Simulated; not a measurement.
# GaNb4S8, r2SCAN +U: a self-consistent calculation at fixed positions

Program: an electronic-structure code (development build), plane waves with its own PAW datasets. The cell is a known structure type with other elements put in, at an estimated volume. It was generated, and needn't be a real material.

## Input

Lengths are in Å, energies in eV and positions fractional. Keys for the starting density, mixing and convergence are left out.

```yaml
crystal:
  lattice:
    - [3.409578, 5.905555, 0.0]
    - [-3.409578, 5.905555, 0.0]
    - [0.0, -3.937037, 5.610583]
  atoms:
    - { symbol: Ga, position: [0.0, 0.0, 0.0] }
    - { symbol: Nb, position: [0.3944, 0.3944, 0.6003] }
    - { symbol: Nb, position: [0.8115, 0.3944, 0.6003] }
    - { symbol: Nb, position: [0.3944, 0.8115, 0.6003] }
    - { symbol: S, position: [0.1384, 0.1384, 0.4152] }
    - { symbol: S, position: [0.1344, 0.1344, 0.8551] }
    - { symbol: S, position: [0.5863, 0.1344, 0.8551] }
    - { symbol: S, position: [0.1344, 0.5863, 0.8551] }
    - { symbol: Nb, position: [0.3903, 0.3903, 0.1709] }
    - { symbol: S, position: [0.6245, 0.6245, 0.3677] }
    - { symbol: S, position: [0.1187, 0.6245, 0.3677] }
    - { symbol: S, position: [0.6245, 0.1187, 0.3677] }
    - { symbol: S, position: [0.6285, 0.6285, 0.8855] }
kpoints:
  mp_grid: { grid: [3, 3, 3], shift: [0.0, 0.0, 0.5] }
magnetization:
  spin_polarized: false
scf:
  occupations: { method: gaussian, width: 0.0125 }
  lower_state_search: "off"
hamiltonian:
  pseudopotentials: { kind: paw }
  xc: r2scan
  hubbard:
    projectors: all-electron-ortho-atomic
    sites: [{ species: Nb, l: d, u_eff: 2.54 }]
basis:
  ecutwfc: 500
```

## Result

- Free energy: -29291.8819 eV per cell, -2253.2217 eV per atom (its zero depends on the PAW datasets)
- Energy extrapolated to zero smearing: -29291.8812 eV per cell
- Valence electrons: 113
- k-points at the start of the run: 6
- Spin: not polarised

Electrons near each atom are the smooth valence density's integral over a sphere (radii in Å: Ga 1.40, Nb 1.40, S 1.32). The spheres may overlap, only waves up to 11 Å⁻¹ are summed, and the values aren't ionic charges.

| Atom | Electrons |
|---|---|
| Ga 1 | 12.21 |
| Nb 2 | 11.95 |
| Nb 3 | 11.95 |
| Nb 4 | 11.95 |
| S 5 | 5.60 |
| S 6 | 5.61 |
| S 7 | 5.61 |
| S 8 | 5.61 |
| Nb 9 | 11.89 |
| S 10 | 5.86 |
| S 11 | 5.86 |
| S 12 | 5.86 |
| S 13 | 5.79 |

Eigenvalues of the Hubbard occupation matrices (for one spin):

- Nb 2 4d: 0.37 0.38 0.39 0.47 0.49
- Nb 3 4d: 0.37 0.38 0.39 0.47 0.49
- Nb 4 4d: 0.37 0.38 0.39 0.47 0.49
- Nb 9 4d: 0.38 0.38 0.43 0.43 0.45

Long-wave Fourier components of the smooth valence density, as the integral over the cell of the density times exp(-iG·r), in electrons:

| h k l | d, Å | Re | Im |
|---|---|---|---|
| 0 0 1 | 5.611 | -10.6 | 10.7 |
| 1 1 -1 | 5.572 | -10.6 | 11.1 |
| 0 1 0 | 5.572 | -10.6 | -11.1 |
| 1 0 0 | 5.572 | -10.6 | -11.1 |
| 0 1 -1 | 4.834 | 17.3 | -0.18 |
| 1 0 -1 | 4.834 | 17.3 | -0.18 |
| 1 1 0 | 4.834 | 17.3 | 0.18 |
| 1 1 -2 | 3.427 | 11.7 | 0.01 |
| 0 1 1 | 3.427 | 11.7 | -0.01 |
| 1 0 1 | 3.427 | 11.7 | -0.01 |
| 1 -1 0 | 3.410 | 11.9 | 0.00 |
| 1 2 -1 | 3.410 | 11.9 | 0.00 |
| 2 1 -1 | 3.410 | 11.9 | 0.00 |
| 0 1 -2 | 2.925 | 14.6 | -9.55 |

This state isn't known to be the ground state.
